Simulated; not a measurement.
# EuS2Rb, PBE: a self-consistent calculation at fixed positions

Program: an electronic-structure code (development build), plane waves with its own PAW datasets. The cell is a known structure type with other elements put in, then strained and with its atoms displaced. It was generated, and needn't be a real material.

## Input

Lengths are in Å, energies in eV and positions fractional. Keys for the starting density, mixing and convergence are left out.

```yaml
crystal:
  lattice:
    - [2.164313, 3.744565, 0.020333]
    - [-2.128527, 3.723903, 0.048733]
    - [-2.192131, 1.306968, 7.874345]
  atoms:
    - { symbol: Eu, position: [0.488809, 0.017459, 0.495909] }
    - { symbol: S, position: [0.237275, 0.548966, 0.708079] }
    - { symbol: S, position: [0.774467, 0.444656, 0.303683] }
    - { symbol: Rb, position: [0.001354, 0.006446, 0.004923] }
kpoints:
  mp_grid: { grid: [5, 5, 3], shift: [0.5, 0.0, 0.5] }
magnetization:
  spin_polarized: false
scf:
  occupations: { method: fermi_dirac }
  lower_state_search: "off"
hamiltonian:
  pseudopotentials: { kind: paw }
  xc: pbe
basis:
  ecutwfc: 420
```

## Result

- Free energy: -13838.0600 eV per cell, -3459.5150 eV per atom (its zero depends on the PAW datasets)
- Energy extrapolated to zero smearing: -13837.6365 eV per cell
- Valence electrons: 38
- k-points at the start of the run: 38
- Spin: not polarised

Electrons near each atom are the smooth valence density's integral over a sphere (radii in Å: Eu 1.40, S 1.32, Rb 1.40). The spheres may overlap, only waves up to 11 Å⁻¹ are summed, and the values aren't ionic charges.

| Atom | Electrons |
|---|---|
| Eu 1 | 14.59 |
| S 2 | 5.24 |
| S 3 | 5.29 |
| Rb 4 | 7.46 |

Long-wave Fourier components of the smooth valence density, as its integral over the cell times exp(-iG·r), in electrons:

| h k l | d, Å | Re | Im |
|---|---|---|---|
| 0 0 1 | 7.847 | -10.7 | -0.49 |
| 0 0 2 | 3.924 | 10.8 | 0.73 |
| 1 0 0 | 3.690 | -5.07 | -0.86 |
| 1 1 0 | 3.677 | -4.40 | 0.15 |
| 0 1 1 | 3.672 | -6.12 | 0.58 |
| 1 1 1 | 3.578 | 9.12 | -0.18 |
| 1 0 -1 | 3.564 | 9.19 | 0.61 |
| 0 1 0 | 3.514 | 9.35 | -1.53 |
| 0 1 2 | 3.166 | 20.1 | -1.35 |
| 1 0 1 | 3.152 | 19.7 | 0.38 |
| 1 1 -1 | 3.127 | 19.3 | -0.62 |
| 1 1 2 | 2.952 | -3.43 | -0.74 |
| 1 0 -2 | 2.930 | -2.97 | 0.12 |
| 0 1 -1 | 2.883 | -2.31 | 1.39 |

This state isn't known to be the ground state.
